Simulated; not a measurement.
# Be15ReCo16, a composed functional: a self-consistent calculation at fixed positions

Program: an electronic-structure code (development build), plane waves with its own PAW datasets. The cell is a crystal's, with a point defect. It was generated, and needn't be a real material.

## Input

Lengths are in Å, energies in eV and positions fractional. Keys for the starting density, mixing and convergence are left out.

```yaml
crystal:
  lattice:
    - [5.362121, 0.013064, -5.328725]
    - [0.023397, 5.372325, 0.010334]
    - [5.307369, 0.033731, 5.273973]
  atoms:
    - { symbol: Be, position: [0.999246, 0.995408, 0.000275] }
    - { symbol: Be, position: [0.998918, 0.503488, 0.98939] }
    - { symbol: Be, position: [0.244811, 0.001955, 0.248822] }
    - { symbol: Be, position: [0.998889, 0.999075, 0.497049] }
    - { symbol: Be, position: [0.250633, 0.487223, 0.249546] }
    - { symbol: Be, position: [0.000667, 0.505517, 0.506032] }
    - { symbol: Be, position: [0.503487, 0.989104, 0.499808] }
    - { symbol: Re, position: [0.251661, 0.993126, 0.74415] }
    - { symbol: Be, position: [0.501554, 0.495812, 0.507096] }
    - { symbol: Be, position: [0.243458, 0.500298, 0.74873] }
    - { symbol: Be, position: [0.748133, 0.994412, 0.743619] }
    - { symbol: Be, position: [0.500301, 0.006294, 0.991827] }
    - { symbol: Be, position: [0.750394, 0.486523, 0.749936] }
    - { symbol: Be, position: [0.508226, 0.504096, 0.001569] }
    - { symbol: Be, position: [0.744899, 0.004169, 0.24134] }
    - { symbol: Be, position: [0.753288, 0.487672, 0.252436] }
    - { symbol: Co, position: [0.002565, 0.252562, 0.247742] }
    - { symbol: Co, position: [0.99811, 0.752633, 0.250198] }
    - { symbol: Co, position: [0.245118, 0.244416, 0.498477] }
    - { symbol: Co, position: [0.002611, 0.253516, 0.746837] }
    - { symbol: Co, position: [0.260037, 0.755993, 0.501445] }
    - { symbol: Co, position: [0.993064, 0.74719, 0.755585] }
    - { symbol: Co, position: [0.49942, 0.255413, 0.753746] }
    - { symbol: Co, position: [0.243335, 0.258203, 0.003458] }
    - { symbol: Co, position: [0.49978, 0.750561, 0.753663] }
    - { symbol: Co, position: [0.251217, 0.746358, 0.998236] }
    - { symbol: Co, position: [0.744383, 0.251588, 0.999531] }
    - { symbol: Co, position: [0.495538, 0.265935, 0.245716] }
    - { symbol: Co, position: [0.73861, 0.746544, 0.005536] }
    - { symbol: Co, position: [0.503556, 0.757568, 0.243792] }
    - { symbol: Co, position: [0.753185, 0.243437, 0.493813] }
    - { symbol: Co, position: [0.751444, 0.738012, 0.499814] }
kpoints:
  mp_grid: { grid: [3, 4, 3], shift: [0.5, 0.0, 0.5] }
magnetization:
  spin_polarized: false
scf:
  occupations: { method: fermi_dirac }
  lower_state_search: "off"
hamiltonian:
  pseudopotentials: { kind: paw }
  xc: { exchange: r2scan, correlation: pbe }
basis:
  ecutwfc: 500
```

## Result

- Free energy: -94375.7456 eV per cell, -2949.2421 eV per atom (its zero depends on the PAW datasets)
- Energy extrapolated to zero smearing: -94375.3693 eV per cell
- Valence electrons: 317
- k-points at the start of the run: 19
- Spin: not polarised

Electrons near each atom are the smooth valence density's integral over a sphere (radii in Å: Be 1.31, Re 1.40, Co 1.39). The spheres may overlap, only waves up to 11 Å⁻¹ are summed, and the values aren't ionic charges.

| Atom | Electrons |
|---|---|
| Be 1 | 2.33 |
| Be 2 | 2.36 |
| Be 3 | 2.32 |
| Be 4 | 2.37 |
| Be 5 | 2.37 |
| Be 6 | 2.33 |
| Be 7 | 2.36 |
| Re 8 | 14.31 |
| Be 9 | 2.30 |
| Be 10 | 2.44 |
| Be 11 | 2.29 |
| Be 12 | 2.43 |
| Be 13 | 2.35 |
| Be 14 | 2.46 |
| Be 15 | 2.34 |
| Be 16 | 2.37 |
| Co 17 | 17.05 |
| Co 18 | 16.97 |
| Co 19 | 17.31 |
| Co 20 | 17.28 |
| Co 21 | 17.33 |
| Co 22 | 17.26 |
| Co 23 | 17.25 |
| Co 24 | 17.21 |
| Co 25 | 17.34 |
| Co 26 | 17.25 |
| Co 27 | 17.06 |
| Co 28 | 17.02 |
| Co 29 | 17.06 |
| Co 30 | 17.01 |
| Co 31 | 17.02 |
| Co 32 | 17.02 |

Long-wave Fourier components of the smooth valence density, as its integral over the cell times exp(-iG·r), in electrons:

| h k l | d, Å | Re | Im |
|---|---|---|---|
| 1 0 0 | 7.559 | -1.29 | -11.4 |
| 0 0 1 | 7.482 | 1.78 | 10.7 |
| 0 1 0 | 5.372 | 7.88 | 0.38 |
| 1 0 1 | 5.334 | 8.84 | 0.28 |
| 1 0 -1 | 5.301 | -13.6 | 0.59 |
| 1 1 0 | 4.386 | -1.04 | -13.6 |
| 0 1 1 | 4.382 | -3.90 | 10.2 |
| 1 -1 0 | 4.372 | 1.88 | -7.99 |
| 0 1 -1 | 4.345 | -1.15 | -8.74 |
| 1 1 1 | 3.802 | 9.15 | 3.41 |
| 1 -1 -1 | 3.781 | -9.20 | 4.29 |
| 2 0 0 | 3.780 | -8.79 | -1.41 |
| 1 -1 1 | 3.769 | 9.22 | -0.91 |
| 1 1 -1 | 3.766 | -8.99 | 2.89 |

This state isn't known to be the ground state.
